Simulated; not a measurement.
# LaPb6, a composed functional: a self-consistent calculation at fixed positions

Program: an electronic-structure code (development build), plane waves with its own PAW datasets. The cell is a known structure type with other elements put in, at an estimated volume. It was generated, and needn't be a real material.

## Input

Lengths are in Å, energies in eV and positions fractional. Keys for the starting density, mixing and convergence are left out.

```yaml
crystal:
  lattice:
    - [6.100141, 0.0, 0.0]
    - [0.0, 6.100141, 0.0]
    - [0.0, 0.0, 6.100141]
  atoms:
    - { symbol: La, position: [0.0, 0.0, 0.0] }
    - { symbol: Pb, position: [0.5, 0.5, 0.2021] }
    - { symbol: Pb, position: [0.5, 0.5, 0.7979] }
    - { symbol: Pb, position: [0.2021, 0.5, 0.5] }
    - { symbol: Pb, position: [0.7979, 0.5, 0.5] }
    - { symbol: Pb, position: [0.5, 0.2021, 0.5] }
    - { symbol: Pb, position: [0.5, 0.7979, 0.5] }
kpoints:
  mp_grid: { grid: [3, 3, 3], shift: [0.5, 0.5, 0.5] }
magnetization:
  spin_polarized: false
scf:
  occupations: { method: fermi_dirac, width: 0.1414 }
  lower_state_search: "off"
hamiltonian:
  pseudopotentials: { kind: paw }
  xc: { exchange: r2scan, correlation: pbesol }
basis:
  ecutwfc: 500
```

## Result

- Free energy: -77866.2579 eV per cell, -11123.7511 eV per atom (its zero depends on the PAW datasets)
- Energy extrapolated to zero smearing: -77865.9897 eV per cell
- Valence electrons: 95
- k-points at the start of the run: 4
- Spin: not polarised

Electrons near each atom are the smooth valence density's integral over a sphere (radii in Å: La 1.40, Pb 1.40). The spheres may overlap, only waves up to 11 Å⁻¹ are summed, and the values aren't ionic charges.

| Atom | Electrons |
|---|---|
| La 1 | 8.07 |
| Pb 2 | 12.77 |
| Pb 3 | 12.77 |
| Pb 4 | 12.77 |
| Pb 5 | 12.77 |
| Pb 6 | 12.77 |
| Pb 7 | 12.77 |

Long-wave Fourier components of the smooth valence density, as its integral over the cell times exp(-iG·r), in electrons:

| h k l | d, Å | Re | Im |
|---|---|---|---|
| 0 0 1 | 6.100 | -31.9 | 0.00 |
| 0 1 0 | 6.100 | -31.9 | 0.00 |
| 1 0 0 | 6.100 | -31.9 | 0.00 |
| 0 1 1 | 4.314 | 14.3 | 0.00 |
| 0 1 -1 | 4.314 | 14.3 | 0.00 |
| 1 0 1 | 4.314 | 14.3 | 0.00 |
| 1 0 -1 | 4.314 | 14.3 | 0.00 |
| 1 1 0 | 4.314 | 14.3 | 0.00 |
| 1 -1 0 | 4.314 | 14.3 | 0.00 |
| 1 1 1 | 3.522 | 20.4 | 0.00 |
| 1 1 -1 | 3.522 | 20.4 | 0.00 |
| 1 -1 1 | 3.522 | 20.4 | 0.00 |
| 1 -1 -1 | 3.522 | 20.4 | 0.00 |
| 0 0 2 | 3.050 | 22.1 | 0.00 |

This state isn't known to be the ground state.
